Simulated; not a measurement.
# Ti4O6, BLYP: a self-consistent calculation at fixed positions

Program: an electronic-structure code (development build), plane waves with its own PAW datasets. The cell matches entry 1010582 of the Crystallography Open Database, at 1.000 times its volume per atom.

## Input

Lengths are in Å, energies in eV and positions fractional. Keys for the starting density, mixing and convergence are left out.

```yaml
crystal:
  lattice:
    - [5.42, 0.0, 0.0]
    - [2.96542, 4.53682, 0.0]
    - [2.96542, 1.6044, 4.24365]
  atoms:
    - { symbol: Ti, position: [0.1, 0.1, 0.1] }
    - { symbol: Ti, position: [0.4, 0.4, 0.4] }
    - { symbol: Ti, position: [0.9, 0.9, 0.9] }
    - { symbol: Ti, position: [0.6, 0.6, 0.6] }
    - { symbol: O, position: [0.7, 0.8, 0.25] }
    - { symbol: O, position: [0.25, 0.7, 0.8] }
    - { symbol: O, position: [0.8, 0.25, 0.7] }
    - { symbol: O, position: [0.3, 0.2, 0.75] }
    - { symbol: O, position: [0.75, 0.3, 0.2] }
    - { symbol: O, position: [0.2, 0.75, 0.3] }
kpoints:
  mp_grid: { grid: [4, 4, 4], shift: [0.5, 0.5, 0.5] }
magnetization:
  spin_polarized: false
scf:
  occupations: { method: fermi_dirac, width: 0.1392 }
  lower_state_search: "off"
hamiltonian:
  pseudopotentials: { kind: paw }
  xc: blyp
basis:
  ecutwfc: 420
```

## Result

- Free energy: -13423.5221 eV per cell, -1342.3522 eV per atom (its zero depends on the PAW datasets)
- Energy extrapolated to zero smearing: -13423.4381 eV per cell
- Valence electrons: 84
- k-points at the start of the run: 10
- Spin: not polarised

Electrons near each atom are the smooth valence density's integral over a sphere (radii in Å: Ti 1.40, O 0.95). The spheres may overlap, only waves up to 11 Å⁻¹ are summed, and the values aren't ionic charges.

| Atom | Electrons |
|---|---|
| Ti 1 | 15.64 |
| Ti 2 | 15.64 |
| Ti 3 | 15.64 |
| Ti 4 | 15.64 |
| O 5 | 6.40 |
| O 6 | 6.40 |
| O 7 | 6.40 |
| O 8 | 6.40 |
| O 9 | 6.40 |
| O 10 | 6.40 |

Long-wave Fourier components of the smooth valence density, as its integral over the cell times exp(-iG·r), in electrons:

| h k l | d, Å | Re | Im |
|---|---|---|---|
| 0 1 1 | 3.732 | 19.7 | 0.00 |
| 1 0 1 | 3.732 | 19.7 | 0.00 |
| 1 1 0 | 3.732 | 19.7 | 0.00 |
| 1 1 2 | 2.704 | -29.4 | 0.00 |
| 1 2 1 | 2.704 | -29.4 | 0.00 |
| 2 1 1 | 2.704 | -29.4 | 0.00 |
| 0 1 -1 | 2.579 | 17.3 | 0.00 |
| 1 0 -1 | 2.579 | 17.3 | 0.00 |
| 1 -1 0 | 2.579 | 17.3 | 0.00 |
| 2 2 2 | 2.264 | -40.4 | 0.00 |
| 0 2 1 | 2.241 | 8.70 | 0.00 |
| 1 0 2 | 2.241 | 8.70 | 0.00 |
| 0 1 2 | 2.241 | -8.70 | 0.00 |
| 1 2 0 | 2.241 | -8.70 | 0.00 |

This state isn't known to be the ground state.
